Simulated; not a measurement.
# Rh4Sb4, PBE: a self-consistent calculation at fixed positions

Program: an electronic-structure code (development build), plane waves with its own PAW datasets. The cell is a known structure type with other elements put in, then strained and with its atoms displaced. It was generated, and needn't be a real material.

## Input

Lengths are in Å, energies in eV and positions fractional. Keys for the starting density, mixing and convergence are left out.

```yaml
crystal:
  lattice:
    - [5.428295, -0.061946, 0.001626]
    - [-0.061676, 5.285467, -0.079242]
    - [2.567497, -0.115638, 5.66168]
  atoms:
    - { symbol: Rh, position: [0.236858, 0.844585, 0.11079] }
    - { symbol: Rh, position: [0.307714, 0.336606, 0.406339] }
    - { symbol: Rh, position: [0.80931, 0.173332, 0.882656] }
    - { symbol: Rh, position: [0.681799, 0.657112, 0.593218] }
    - { symbol: Sb, position: [0.169552, 0.891485, 0.633557] }
    - { symbol: Sb, position: [0.298694, 0.341172, 0.898909] }
    - { symbol: Sb, position: [0.810592, 0.148909, 0.401642] }
    - { symbol: Sb, position: [0.723455, 0.66048, 0.069922] }
kpoints:
  mp_grid: { grid: [4, 4, 3], shift: [0.5, 0.0, 0.5] }
magnetization:
  spin_polarized: false
scf:
  occupations: { method: fermi_dirac }
  lower_state_search: "off"
hamiltonian:
  pseudopotentials: { kind: paw }
  xc: pbe
basis:
  ecutwfc: 420
```

## Result

- Free energy: -51549.8362 eV per cell, -6443.7295 eV per atom (its zero depends on the PAW datasets)
- Energy extrapolated to zero smearing: -51549.7403 eV per cell
- Valence electrons: 128
- k-points at the start of the run: 24
- Spin: not polarised

Electrons near each atom are the smooth valence density's integral over a sphere (radii in Å: Rh 1.40, Sb 1.40). The spheres may overlap, only waves up to 11 Å⁻¹ are summed, and the values aren't ionic charges.

| Atom | Electrons |
|---|---|
| Rh 1 | 16.07 |
| Rh 2 | 16.04 |
| Rh 3 | 16.28 |
| Rh 4 | 16.05 |
| Sb 5 | 13.18 |
| Sb 6 | 13.06 |
| Sb 7 | 13.04 |
| Sb 8 | 13.04 |

Long-wave Fourier components of the smooth valence density, as its integral over the cell times exp(-iG·r), in electrons:

| h k l | d, Å | Re | Im |
|---|---|---|---|
| 0 0 1 | 5.659 | 0.49 | 4.59 |
| 0 1 0 | 5.283 | 2.94 | -3.21 |
| 1 0 0 | 4.943 | 0.03 | -0.28 |
| 1 0 1 | 4.843 | -4.85 | 1.35 |
| 0 1 -1 | 3.921 | -0.73 | 2.77 |
| 0 1 1 | 3.805 | 2.55 | 3.97 |
| 1 -1 1 | 3.632 | -11.4 | 3.31 |
| 1 -1 0 | 3.625 | 18.5 | -0.68 |
| 1 1 0 | 3.594 | 13.9 | -5.63 |
| 1 1 1 | 3.511 | 5.79 | 0.30 |
| 1 0 -1 | 3.136 | 7.08 | -3.19 |
| 1 0 2 | 3.060 | -6.80 | 6.73 |
| 0 0 2 | 2.829 | 20.3 | 1.29 |
| 2 0 1 | 2.713 | 0.71 | 7.26 |

This state isn't known to be the ground state.
